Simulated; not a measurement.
# Cu4O2P4, PBE: a self-consistent calculation at fixed positions

Program: an electronic-structure code (development build), plane waves with its own PAW datasets. The cell is a known structure type with other elements put in, then strained and with its atoms displaced. It was generated, and needn't be a real material.

## Input

Lengths are in Å, energies in eV and positions fractional. Keys for the starting density, mixing and convergence are left out.

```yaml
crystal:
  lattice:
    - [-0.027672, 4.402303, 3.512462]
    - [0.038658, -4.393062, 3.50057]
    - [4.485199, -0.038117, -3.499376]
  atoms:
    - { symbol: Cu, position: [0.012843, 0.993306, 0.992863] }
    - { symbol: Cu, position: [0.493503, 0.983293, 0.461503] }
    - { symbol: Cu, position: [0.505694, 0.006076, 0.013735] }
    - { symbol: Cu, position: [0.433373, 0.501672, 0.486413] }
    - { symbol: O, position: [0.361647, 0.1018, 0.256993] }
    - { symbol: O, position: [0.683489, 0.892499, 0.820159] }
    - { symbol: P, position: [0.088432, 0.872812, 0.675479] }
    - { symbol: P, position: [0.696969, 0.43819, 0.852051] }
    - { symbol: P, position: [0.901861, 0.090794, 0.339202] }
    - { symbol: P, position: [0.311192, 0.533265, 0.111024] }
kpoints:
  mp_grid: { grid: [4, 4, 4], shift: [0.0, 0.5, 0.0] }
magnetization:
  spin_polarized: false
scf:
  occupations: { method: fermi_dirac }
  lower_state_search: "off"
hamiltonian:
  pseudopotentials: { kind: paw }
  xc: pbe
basis:
  ecutwfc: 420
```

## Result

- Free energy: -30644.7591 eV per cell, -3064.4759 eV per atom (its zero depends on the PAW datasets)
- Energy extrapolated to zero smearing: -30644.6781 eV per cell
- Valence electrons: 108
- k-points at the start of the run: 32
- Spin: not polarised

Electrons near each atom are the smooth valence density's integral over a sphere (radii in Å: Cu 1.40, O 0.95, P 1.39). The spheres may overlap, only waves up to 11 Å⁻¹ are summed, and the values aren't ionic charges.

| Atom | Electrons |
|---|---|
| Cu 1 | 21.26 |
| Cu 2 | 20.06 |
| Cu 3 | 19.91 |
| Cu 4 | 19.26 |
| O 5 | 6.06 |
| O 6 | 5.97 |
| P 7 | 5.00 |
| P 8 | 4.25 |
| P 9 | 4.66 |
| P 10 | 4.55 |

Long-wave Fourier components of the smooth valence density, as its integral over the cell times exp(-iG·r), in electrons:

| h k l | d, Å | Re | Im |
|---|---|---|---|
| 0 1 0 | 4.700 | 40.5 | 2.18 |
| 1 0 -1 | 4.699 | 36.8 | -0.93 |
| 1 0 0 | 4.670 | -34.5 | -7.27 |
| 0 1 -1 | 4.651 | 36.7 | 3.75 |
| 0 0 1 | 4.490 | 3.61 | -5.92 |
| 1 -1 0 | 4.397 | 1.55 | 5.51 |
| 1 1 -1 | 3.506 | -0.45 | -7.98 |
| 1 -1 -1 | 3.166 | 2.55 | -11.7 |
| 1 -1 1 | 3.118 | -0.72 | -1.49 |
| 1 1 0 | 2.768 | -4.13 | 5.53 |
| 1 1 -2 | 2.759 | 4.10 | 7.57 |
| 2 0 -1 | 2.745 | -9.83 | -9.45 |
| 0 2 -1 | 2.738 | 12.6 | 5.59 |
| 0 1 1 | 2.640 | 21.1 | -3.60 |

This state isn't known to be the ground state.
